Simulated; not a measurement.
# Tl4Ca2O8, a composed functional: a self-consistent calculation at fixed positions

Program: an electronic-structure code (development build), plane waves with its own PAW datasets. The cell is strained, with displaced atoms. It was generated, and needn't be a real material.

## Input

Lengths are in Å, energies in eV and positions fractional. Keys for the starting density, mixing and convergence are left out.

```yaml
crystal:
  lattice:
    - [3.28659, 0.078463, -0.010333]
    - [1.513266, -5.389808, 0.080029]
    - [0.032559, 0.161997, -10.379154]
  atoms:
    - { symbol: Tl, position: [0.275799, 0.319663, 0.902495] }
    - { symbol: Tl, position: [0.661169, 0.728609, 0.419672] }
    - { symbol: Tl, position: [0.634086, 0.745183, 0.059404] }
    - { symbol: Tl, position: [0.384961, 0.226354, 0.5758] }
    - { symbol: Ca, position: [0.118495, 0.756703, 0.7527] }
    - { symbol: Ca, position: [0.919619, 0.24985, 0.236845] }
    - { symbol: O, position: [0.286691, 0.453927, 0.383046] }
    - { symbol: O, position: [0.751345, 0.573448, 0.866628] }
    - { symbol: O, position: [0.701221, 0.536602, 0.643225] }
    - { symbol: O, position: [0.299831, 0.450351, 0.147272] }
    - { symbol: O, position: [0.968569, 0.021625, 0.010141] }
    - { symbol: O, position: [0.987954, 0.979673, 0.511694] }
    - { symbol: O, position: [0.445514, 0.078708, 0.735587] }
    - { symbol: O, position: [0.505785, 0.952157, 0.248821] }
kpoints:
  mp_grid: { grid: [6, 4, 2], shift: [0.0, 0.0, 0.5] }
magnetization:
  spin_polarized: false
scf:
  occupations: { method: methfessel_paxton, width: 0.1596 }
  lower_state_search: "off"
hamiltonian:
  pseudopotentials: { kind: paw }
  xc: { exchange: { rpbe: 0.81, pbe: 0.19 }, correlation: lyp }
basis:
  ecutwfc: 420
```

## Result

- Free energy: -53957.7498 eV per cell, -3854.1250 eV per atom (its zero depends on the PAW datasets)
- Energy extrapolated to zero smearing: -53957.7503 eV per cell
- Valence electrons: 120
- k-points at the start of the run: 24
- Spin: not polarised

Electrons near each atom are the smooth valence density's integral over a sphere (radii in Å: Tl 1.40, Ca 1.40, O 0.95). The spheres may overlap, only waves up to 11 Å⁻¹ are summed, and the values aren't ionic charges.

| Atom | Electrons |
|---|---|
| Tl 1 | 11.45 |
| Tl 2 | 11.35 |
| Tl 3 | 11.35 |
| Tl 4 | 11.68 |
| Ca 5 | 8.78 |
| Ca 6 | 8.80 |
| O 7 | 5.62 |
| O 8 | 5.77 |
| O 9 | 5.62 |
| O 10 | 5.60 |
| O 11 | 5.59 |
| O 12 | 5.68 |
| O 13 | 5.80 |
| O 14 | 5.65 |

Long-wave Fourier components of the smooth valence density, as its integral over the cell times exp(-iG·r), in electrons:

| h k l | d, Å | Re | Im |
|---|---|---|---|
| 0 0 1 | 10.375 | -0.33 | 2.58 |
| 0 1 0 | 5.422 | -3.94 | 0.39 |
| 0 0 2 | 5.188 | 3.57 | -0.56 |
| 0 1 -1 | 4.868 | -4.79 | 2.47 |
| 0 1 1 | 4.745 | -1.88 | 0.01 |
| 0 1 -2 | 3.808 | 5.39 | 10.9 |
| 0 1 2 | 3.692 | -2.33 | -3.37 |
| 0 0 3 | 3.458 | -2.02 | -0.12 |
| 1 0 0 | 3.185 | -9.54 | -1.51 |
| 1 1 0 | 3.102 | -16.9 | -0.61 |
| 1 0 1 | 3.057 | 10.2 | 0.76 |
| 1 0 -1 | 3.033 | -1.69 | -0.72 |
| 1 1 -1 | 2.975 | 5.09 | -1.67 |
| 1 1 1 | 2.969 | -6.29 | -3.95 |

This state isn't known to be the ground state.
